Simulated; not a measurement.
# CaI2, HSE06: a self-consistent calculation at fixed positions

Program: an electronic-structure code (development build), plane waves with its own PAW datasets. The cell matches entry 1010836 of the Crystallography Open Database, at 1.039 times its volume per atom.

## Input

Lengths are in Å, energies in eV and positions fractional. Keys for the starting density, mixing and convergence are left out.

```yaml
crystal:
  lattice:
    - [2.268523, 3.929194, 0.0]
    - [-2.268523, 3.929194, 0.0]
    - [0.0, 0.0, 7.048626]
  atoms:
    - { symbol: Ca, position: [0.0, 0.0, 0.0] }
    - { symbol: I, position: [0.33333, 0.33334, 0.25] }
    - { symbol: I, position: [0.66667, 0.66666, 0.75] }
kpoints:
  mp_grid: { grid: [3, 3, 2], shift: [0, 0, 0] }
magnetization:
  spin_polarized: false
scf:
  occupations: { method: cold, width: 0.0348 }
hamiltonian:
  pseudopotentials: { kind: paw }
  xc: hse06
basis:
  ecutwfc: 420
```

## Result

The hybrid ran on the mesh above. Its free energy and density were then corrected to a 5×5×3 mesh, by adding the change that a PBE run showed between the two meshes.

- Free energy: -16858.0787 eV per cell, -5619.3596 eV per atom (its zero depends on the PAW datasets)
- Valence electrons: 44
- k-points at the start of the run: 6
- Spin: not polarised

Electrons near each atom are the smooth valence density's integral over a sphere (radii in Å: Ca 1.40, I 1.40). The spheres may overlap, only waves up to 11 Å⁻¹ are summed, and the values aren't ionic charges.

| Atom | Electrons |
|---|---|
| Ca 1 | 8.32 |
| I 2 | 15.16 |
| I 3 | 15.16 |

Long-wave Fourier components of the smooth valence density, as its integral over the cell times exp(-iG·r), in electrons:

| h k l | d, Å | Re | Im |
|---|---|---|---|
| 0 0 1 | 7.049 | 8.54 | 0.00 |
| 0 1 0 | 3.929 | -5.67 | 0.00 |
| 1 1 0 | 3.929 | -5.67 | 0.00 |
| 1 0 0 | 3.929 | -5.67 | 0.00 |
| 0 0 2 | 3.524 | -16.7 | 0.00 |
| 0 1 1 | 3.432 | -13.4 | 0.00 |
| 0 1 -1 | 3.432 | 25.7 | 0.00 |
| 1 1 1 | 3.432 | 25.7 | 0.00 |
| 1 1 -1 | 3.432 | -13.4 | 0.00 |
| 1 0 1 | 3.432 | -13.4 | 0.00 |
| 1 0 -1 | 3.432 | 25.7 | 0.00 |
| 0 1 2 | 2.624 | 13.8 | 0.00 |
| 0 1 -2 | 2.624 | 14.0 | 0.00 |
| 1 0 2 | 2.624 | 13.8 | 0.00 |

This state isn't known to be the ground state.
